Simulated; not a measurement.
# Cs2O4H6, PBE: a self-consistent calculation at fixed positions

Program: an electronic-structure code (development build), plane waves with its own PAW datasets. The cell is strained, with displaced atoms. It was generated, and needn't be a real material.

## Input

Lengths are in Å, energies in eV and positions fractional. Keys for the starting density, mixing and convergence are left out.

```yaml
crystal:
  lattice:
    - [-0.018863, 4.347516, 0.02371]
    - [4.347677, -0.018863, 0.068679]
    - [2.043182, 2.122476, -7.461867]
  atoms:
    - { symbol: Cs, position: [0.872334, 0.112823, 0.759334] }
    - { symbol: Cs, position: [0.11955, 0.872934, 0.246665] }
    - { symbol: O, position: [0.710464, 0.459517, 0.082608] }
    - { symbol: O, position: [0.463114, 0.702912, 0.577358] }
    - { symbol: O, position: [0.292593, 0.549422, 0.909225] }
    - { symbol: O, position: [0.567389, 0.300529, 0.4087] }
    - { symbol: H, position: [0.627498, 0.376683, 0.268288] }
    - { symbol: H, position: [0.36229, 0.626444, 0.757022] }
    - { symbol: H, position: [0.503293, 0.490314, 0.009337] }
    - { symbol: H, position: [0.500639, 0.961178, 0.49769] }
    - { symbol: H, position: [0.009863, 0.530044, 0.993409] }
    - { symbol: H, position: [0.504354, 0.487061, 0.496381] }
kpoints:
  mp_grid: { grid: [4, 4, 3], shift: [0.5, 0.5, 0.0] }
magnetization:
  spin_polarized: false
scf:
  occupations: { method: fermi_dirac, width: 0.029 }
  lower_state_search: "off"
hamiltonian:
  pseudopotentials: { kind: paw }
  xc: pbe
basis:
  ecutwfc: 420
```

## Result

- Free energy: -13710.1501 eV per cell, -1142.5125 eV per atom (its zero depends on the PAW datasets)
- Energy extrapolated to zero smearing: -13710.1501 eV per cell
- Valence electrons: 48
- k-points at the start of the run: 24
- Spin: not polarised

Electrons near each atom are the smooth valence density's integral over a sphere (radii in Å: Cs 1.40, O 0.95, H 0.66). The spheres may overlap, only waves up to 11 Å⁻¹ are summed, and the values aren't ionic charges.

| Atom | Electrons |
|---|---|
| Cs 1 | 6.71 |
| Cs 2 | 6.71 |
| O 3 | 5.77 |
| O 4 | 5.82 |
| O 5 | 5.82 |
| O 6 | 5.88 |
| H 7 | 0.93 |
| H 8 | 0.81 |
| H 9 | 0.75 |
| H 10 | 0.77 |
| H 11 | 0.73 |
| H 12 | 0.82 |

Long-wave Fourier components of the smooth valence density, as its integral over the cell times exp(-iG·r), in electrons:

| h k l | d, Å | Re | Im |
|---|---|---|---|
| 0 0 1 | 7.505 | 0.45 | -0.26 |
| 0 1 0 | 4.211 | -8.52 | 0.86 |
| 1 0 0 | 4.188 | -7.95 | 1.19 |
| 1 0 1 | 4.163 | 9.16 | -0.49 |
| 0 1 1 | 4.139 | -7.87 | 0.20 |
| 0 0 2 | 3.752 | 2.45 | 1.24 |
| 0 1 -1 | 3.334 | -4.33 | -0.33 |
| 1 0 -1 | 3.300 | 4.77 | -0.61 |
| 1 0 2 | 3.263 | -5.78 | 0.42 |
| 0 1 2 | 3.230 | -4.94 | 0.32 |
| 1 -1 0 | 3.087 | -0.21 | -0.04 |
| 1 1 1 | 3.060 | -0.98 | 0.21 |
| 1 -1 1 | 2.870 | -15.5 | -0.03 |
| 1 1 0 | 2.864 | 16.2 | -0.32 |

This state isn't known to be the ground state.
